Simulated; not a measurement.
# Mn2Ir2Ca2Pt, r2SCAN: a self-consistent calculation at fixed positions

Program: an electronic-structure code (development build), plane waves with its own PAW datasets. The cell is a crystal's, with a point defect. It was generated, and needn't be a real material.

## Input

Lengths are in Å, energies in eV and positions fractional. Keys for the starting density, mixing and convergence are left out.

```yaml
crystal:
  lattice:
    - [4.600905, 0.046474, 0.059024]
    - [0.046474, 4.207954, -6.9e-05]
    - [0.098816, -0.000116, 7.341077]
  symmetry: { detect: false, time_reversal: true }
  atoms:
    - { symbol: Mn, position: [0.003188, 0.01072, 0.995428], spin: 4.5 }
    - { symbol: Mn, position: [0.499067, 0.508658, 0.998331], spin: 4.5 }
    - { symbol: Ir, position: [0.994377, 0.488425, 0.732816], spin: 1.0 }
    - { symbol: Ir, position: [0.483979, 0.001116, 0.265102], spin: 1.0 }
    - { symbol: Ca, position: [0.992424, 0.495855, 0.175343] }
    - { symbol: Ca, position: [0.509174, 0.993154, 0.834024] }
    - { symbol: Pt, position: [0.568051, 0.432714, 0.503331] }
kpoints:
  mp_grid: { grid: [4, 4, 3], shift: [0.0, 0.0, 0.5] }
magnetization:
  spin_polarized: true
scf:
  occupations: { method: fermi_dirac }
  lower_state_search: standard
hamiltonian:
  pseudopotentials: { kind: paw }
  xc: r2scan
basis:
  ecutwfc: 500
```

## Result

- Free energy: -47881.4309 eV per cell, -6840.2044 eV per atom (its zero depends on the PAW datasets)
- Energy extrapolated to zero smearing: -47881.3716 eV per cell
- Valence electrons: 102
- k-points at the start of the run: 26
- Spin: collinear
- Total spin moment of the cell: about -0.4 μB

Electrons near each atom are the smooth valence density's integral over a sphere (radii in Å: Mn 1.40, Ir 1.40, Ca 1.40, Pt 1.40). The spheres may overlap, only waves up to 11 Å⁻¹ are summed, and the values aren't ionic charges. The spin moments are the program's own, from other spheres that don't overlap.

| Atom | Electrons | Spin moment, μB |
|---|---|---|
| Mn 1 | 14.32 | -3.82 |
| Mn 2 | 14.34 | 3.75 |
| Ir 3 | 15.73 | -0.20 |
| Ir 4 | 15.76 | -0.04 |
| Ca 5 | 8.78 | -0.01 |
| Ca 6 | 8.86 | 0.02 |
| Pt 7 | 16.89 | -0.13 |

Long-wave Fourier components of the smooth valence density, as its integral over the cell times exp(-iG·r), in electrons:

| h k l | d, Å | Re | Im |
|---|---|---|---|
| 0 0 1 | 7.339 | 16.7 | 0.64 |
| 1 0 0 | 4.599 | -13.0 | 5.57 |
| 0 1 0 | 4.207 | -12.5 | -6.74 |
| 1 0 1 | 3.944 | 9.71 | 7.11 |
| 1 0 -1 | 3.852 | 13.2 | -17.8 |
| 0 0 2 | 3.670 | 5.53 | 0.48 |
| 0 1 -1 | 3.651 | 11.5 | 17.2 |
| 0 1 1 | 3.649 | 12.5 | -6.75 |
| 1 1 0 | 3.137 | 0.31 | -3.94 |
| 1 -1 0 | 3.072 | -3.38 | -7.51 |
| 1 0 2 | 2.906 | -9.79 | -7.57 |
| 1 1 1 | 2.903 | 5.99 | -0.50 |
| 1 1 -1 | 2.867 | 6.47 | -2.07 |
| 1 -1 1 | 2.852 | 8.03 | 9.82 |

This state isn't known to be the ground state.
